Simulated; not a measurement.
# PtMn, r2SCAN +U: a self-consistent calculation at fixed positions

Program: an electronic-structure code (development build), plane waves with its own PAW datasets. The cell is a known structure type with other elements put in, then strained and with its atoms displaced. It was generated, and needn't be a real material.

## Input

Lengths are in Å, energies in eV and positions fractional. Keys for the starting density, mixing and convergence are left out.

```yaml
crystal:
  lattice:
    - [2.685242, -0.038233, -0.027277]
    - [-0.038233, 2.692834, -0.023353]
    - [-0.036474, -0.031227, 3.592404]
  atoms:
    - { symbol: Pt, position: [0.486049, 0.509239, 0.49731] }
    - { symbol: Mn, position: [0.941531, 0.993903, 0.985133] }
kpoints:
  mp_grid: { grid: [7, 7, 5], shift: [0.0, 0.0, 0.5] }
magnetization:
  spin_polarized: false
scf:
  occupations: { method: fermi_dirac }
  lower_state_search: "off"
hamiltonian:
  pseudopotentials: { kind: paw }
  xc: r2scan
  hubbard:
    projectors: all-electron-ortho-atomic
    sites: [{ species: Mn, l: d, u_eff: 3.81 }]
basis:
  ecutwfc: 500
```

## Result

- Free energy: -16436.4231 eV per cell, -8218.2116 eV per atom (its zero depends on the PAW datasets)
- Energy extrapolated to zero smearing: -16436.3939 eV per cell
- Valence electrons: 33
- k-points at the start of the run: 123
- Spin: not polarised

Electrons near each atom are the smooth valence density's integral over a sphere (radii in Å: Pt 1.40, Mn 1.40). The spheres may overlap, only waves up to 11 Å⁻¹ are summed, and the values aren't ionic charges.

| Atom | Electrons |
|---|---|
| Pt 1 | 17.40 |
| Mn 2 | 14.88 |

Eigenvalues of the Hubbard occupation matrices (for one spin):

- Mn 2 3d: 0.14 0.20 0.79 0.89 0.90

Long-wave Fourier components of the smooth valence density, as its integral over the cell times exp(-iG·r), in electrons:

| h k l | d, Å | Re | Im |
|---|---|---|---|
| 0 0 1 | 3.591 | -1.10 | 0.87 |
| 0 1 0 | 2.692 | -0.02 | 0.94 |
| 1 0 0 | 2.684 | -0.63 | 2.64 |
| 0 1 -1 | 2.172 | 15.4 | -1.00 |
| 1 0 -1 | 2.172 | 15.1 | 2.72 |
| 0 1 1 | 2.136 | 15.0 | 0.76 |
| 1 0 1 | 2.129 | 14.2 | 4.28 |
| 1 -1 0 | 1.929 | 12.7 | 3.19 |
| 1 1 0 | 1.874 | 12.0 | 2.90 |
| 0 0 2 | 1.796 | 11.7 | 1.41 |
| 1 -1 -1 | 1.700 | 1.40 | 0.84 |
| 1 -1 1 | 1.698 | 1.06 | 1.76 |
| 1 1 -1 | 1.680 | 1.35 | 1.82 |
| 1 1 1 | 1.643 | 1.00 | 2.67 |

A later search on this cell and these settings reached a state 12 meV per atom lower, so the state above isn't the ground state.
